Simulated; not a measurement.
# YIr2Si2, PBE with spin-orbit coupling: a self-consistent calculation at fixed positions

Program: an electronic-structure code (development build), plane waves with its own PAW datasets. The cell is a known structure type with other elements put in, then strained and with its atoms displaced. It was generated, and needn't be a real material.

## Input

Lengths are in Å, energies in eV and positions fractional. Keys for the starting density, mixing and convergence are left out.

```yaml
crystal:
  lattice:
    - [0.019403, 4.156943, -0.003053]
    - [4.186583, 0.019403, -0.016426]
    - [2.12224, 2.09175, -4.811868]
  atoms:
    - { symbol: "Y", position: [0.010663, 0.980786, 0.003543] }
    - { symbol: Ir, position: [0.733557, 0.245863, 0.501468] }
    - { symbol: Ir, position: [0.244304, 0.746155, 0.477226] }
    - { symbol: Si, position: [0.386415, 0.37386, 0.236878] }
    - { symbol: Si, position: [0.606282, 0.596096, 0.760601] }
kpoints:
  mp_grid: { grid: [5, 5, 4], shift: [0.5, 0.0, 0.0] }
magnetization:
  noncollinear: true
  spin_orbit: true
scf:
  occupations: { method: fermi_dirac }
hamiltonian:
  pseudopotentials: { kind: paw_fr }
  xc: pbe
basis:
  ecutwfc: 420
```

## Result

- Free energy: -29060.3830 eV per cell, -5812.0766 eV per atom (its zero depends on the PAW datasets)
- Energy extrapolated to zero smearing: -29060.3476 eV per cell
- Valence electrons: 53
- k-points at the start of the run: 51
- Spin: spinor wavefunctions, with every site's spin moment under 0.01 μB

Electrons near each atom are the smooth valence density's integral over a sphere (radii in Å: Y 1.40, Ir 1.40, Si 1.40). The spheres may overlap, only waves up to 11 Å⁻¹ are summed, and the values aren't ionic charges.

| Atom | Electrons |
|---|---|
| Y 1 | 8.88 |
| Ir 2 | 16.19 |
| Ir 3 | 16.18 |
| Si 4 | 4.10 |
| Si 5 | 3.95 |

Long-wave Fourier components of the smooth valence density, as its integral over the cell times exp(-iG·r), in electrons:

| h k l | d, Å | Re | Im |
|---|---|---|---|
| 0 0 1 | 4.802 | -18.9 | -2.01 |
| 0 1 1 | 3.849 | 5.94 | 0.57 |
| 0 1 0 | 3.826 | 3.84 | 0.54 |
| 1 0 1 | 3.817 | 3.06 | -0.83 |
| 1 0 0 | 3.813 | 2.98 | -0.58 |
| 1 1 1 | 2.963 | -12.2 | -2.76 |
| 1 -1 0 | 2.936 | -12.5 | -2.00 |
| 0 1 2 | 2.553 | 2.51 | 0.01 |
| 1 0 2 | 2.538 | 6.84 | -0.05 |
| 1 0 -1 | 2.535 | 6.65 | -0.18 |
| 0 1 -1 | 2.533 | 3.51 | 0.71 |
| 1 1 2 | 2.529 | 19.9 | 3.72 |
| 1 1 0 | 2.514 | 20.5 | 1.79 |
| 1 -1 -1 | 2.510 | 20.2 | -1.03 |

This state isn't known to be the ground state.
